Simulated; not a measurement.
# Gd2NiO5Ba, PBE: a self-consistent calculation at fixed positions

Program: an electronic-structure code (development build), plane waves with its own PAW datasets. The cell matches entry 1547144 of the Crystallography Open Database, at 1.049 times its volume per atom.

## Input

Lengths are in Å, energies in eV and positions fractional. Keys for the starting density, mixing and convergence are left out.

```yaml
crystal:
  lattice:
    - [0.0, 5.932515, 0.0]
    - [3.847986, 0.0, 0.0]
    - [1.923993, 2.966257, -5.841273]
  atoms:
    - { symbol: Gd, position: [0.2028, 0.2028, 0.5944] }
    - { symbol: Gd, position: [0.7972, 0.7972, 0.4056] }
    - { symbol: Ni, position: [0.0, 0.5, 0.0] }
    - { symbol: O, position: [0.3876, 0.6469, 0.7062] }
    - { symbol: O, position: [0.9062, 0.6469, 0.7062] }
    - { symbol: O, position: [0.6124, 0.3531, 0.2938] }
    - { symbol: O, position: [0.0938, 0.3531, 0.2938] }
    - { symbol: O, position: [0.0, 0.0, 0.0] }
    - { symbol: Ba, position: [0.5, 0.0, 0.0] }
kpoints:
  mp_grid: { grid: [4, 5, 3], shift: [0.5, 0.0, 0.5] }
magnetization:
  spin_polarized: false
scf:
  occupations: { method: fermi_dirac }
  lower_state_search: "off"
hamiltonian:
  pseudopotentials: { kind: paw }
  xc: pbe
basis:
  ecutwfc: 420
```

## Result

- Free energy: -33286.8192 eV per cell, -3698.5355 eV per atom (its zero depends on the PAW datasets)
- Energy extrapolated to zero smearing: -33285.9933 eV per cell
- Valence electrons: 94
- k-points at the start of the run: 30
- Spin: not polarised

Electrons near each atom are the smooth valence density's integral over a sphere (radii in Å: Gd 1.40, Ni 1.38, O 0.95, Ba 1.40). The spheres may overlap, only waves up to 11 Å⁻¹ are summed, and the values aren't ionic charges.

| Atom | Electrons |
|---|---|
| Gd 1 | 15.89 |
| Gd 2 | 15.89 |
| Ni 3 | 17.80 |
| O 4 | 5.60 |
| O 5 | 5.60 |
| O 6 | 5.60 |
| O 7 | 5.60 |
| O 8 | 5.70 |
| Ba 9 | 7.33 |

Long-wave Fourier components of the smooth valence density, as its integral over the cell times exp(-iG·r), in electrons:

| h k l | d, Å | Re | Im |
|---|---|---|---|
| 0 0 1 | 5.841 | -1.94 | 0.00 |
| 1 0 0 | 5.290 | 24.4 | 0.00 |
| 1 0 1 | 5.290 | 24.4 | 0.00 |
| 0 1 0 | 3.655 | -10.1 | 0.00 |
| 0 1 1 | 3.655 | -10.1 | 0.00 |
| 1 0 2 | 3.256 | -3.75 | 0.00 |
| 1 0 -1 | 3.256 | -3.75 | 0.00 |
| 1 1 1 | 3.228 | 8.22 | 0.00 |
| 1 -1 0 | 3.228 | 8.22 | 0.00 |
| 2 0 1 | 2.966 | 24.1 | 0.00 |
| 0 0 2 | 2.921 | 13.6 | 0.00 |
| 1 1 0 | 2.825 | -28.2 | 0.00 |
| 1 1 2 | 2.825 | -28.2 | 0.00 |
| 1 -1 1 | 2.825 | -28.2 | 0.00 |

This state isn't known to be the ground state.
